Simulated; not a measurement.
# Tl2Bi2S4, LDA: a self-consistent calculation at fixed positions

Program: an electronic-structure code (development build), plane waves with its own PAW datasets. The cell is strained, with displaced atoms. It was generated, and needn't be a real material.

## Input

Lengths are in Å, energies in eV and positions fractional. Keys for the starting density, mixing and convergence are left out.

```yaml
crystal:
  lattice:
    - [6.324841, 3.625446, 0.073479]
    - [-2.027667, 3.485819, -0.071415]
    - [2.236978, 1.136295, 7.521592]
  atoms:
    - { symbol: Tl, position: [0.963801, 0.478233, 0.538061] }
    - { symbol: Tl, position: [0.467066, 0.96114, 0.51563] }
    - { symbol: Bi, position: [0.970013, 0.96896, 0.011204] }
    - { symbol: Bi, position: [0.504502, 0.493359, 0.996222] }
    - { symbol: S, position: [0.19269, 0.39436, 0.797782] }
    - { symbol: S, position: [0.712198, 0.906611, 0.798176] }
    - { symbol: S, position: [0.205112, 0.934681, 0.221975] }
    - { symbol: S, position: [0.705858, 0.556222, 0.208637] }
kpoints:
  mp_grid: { grid: [3, 5, 3], shift: [0.5, 0.5, 0.5] }
magnetization:
  spin_polarized: false
scf:
  occupations: { method: fermi_dirac }
  lower_state_search: "off"
hamiltonian:
  pseudopotentials: { kind: paw }
  xc: lda
basis:
  ecutwfc: 420
```

## Result

- Free energy: -49945.1776 eV per cell, -6243.1472 eV per atom (its zero depends on the PAW datasets)
- Energy extrapolated to zero smearing: -49945.1759 eV per cell
- Valence electrons: 80
- k-points at the start of the run: 23
- Spin: not polarised

Electrons near each atom are the smooth valence density's integral over a sphere (radii in Å: Tl 1.40, Bi 1.40, S 1.32). The spheres may overlap, only waves up to 11 Å⁻¹ are summed, and the values aren't ionic charges.

| Atom | Electrons |
|---|---|
| Tl 1 | 11.18 |
| Tl 2 | 11.16 |
| Bi 3 | 12.69 |
| Bi 4 | 12.75 |
| S 5 | 5.21 |
| S 6 | 5.32 |
| S 7 | 5.13 |
| S 8 | 5.27 |

Long-wave Fourier components of the smooth valence density, as its integral over the cell times exp(-iG·r), in electrons:

| h k l | d, Å | Re | Im |
|---|---|---|---|
| 0 0 1 | 7.493 | 9.16 | 2.97 |
| 1 0 0 | 6.893 | 0.40 | 3.11 |
| 1 0 1 | 6.172 | -0.38 | 3.77 |
| 1 0 -1 | 4.408 | 0.47 | 1.82 |
| 0 1 0 | 4.031 | -0.32 | 5.04 |
| 1 0 2 | 3.861 | -0.28 | -1.36 |
| 0 0 2 | 3.746 | 22.4 | -5.35 |
| 2 0 1 | 3.609 | -0.56 | -3.37 |
| 0 1 -1 | 3.602 | -3.33 | 2.83 |
| 0 1 1 | 3.500 | 2.38 | -0.79 |
| 1 1 0 | 3.487 | -0.71 | -4.63 |
| 1 -1 0 | 3.472 | 5.74 | -0.77 |
| 2 0 0 | 3.447 | 20.7 | 2.36 |
| 1 -1 1 | 3.412 | 22.8 | -2.19 |

This state isn't known to be the ground state.
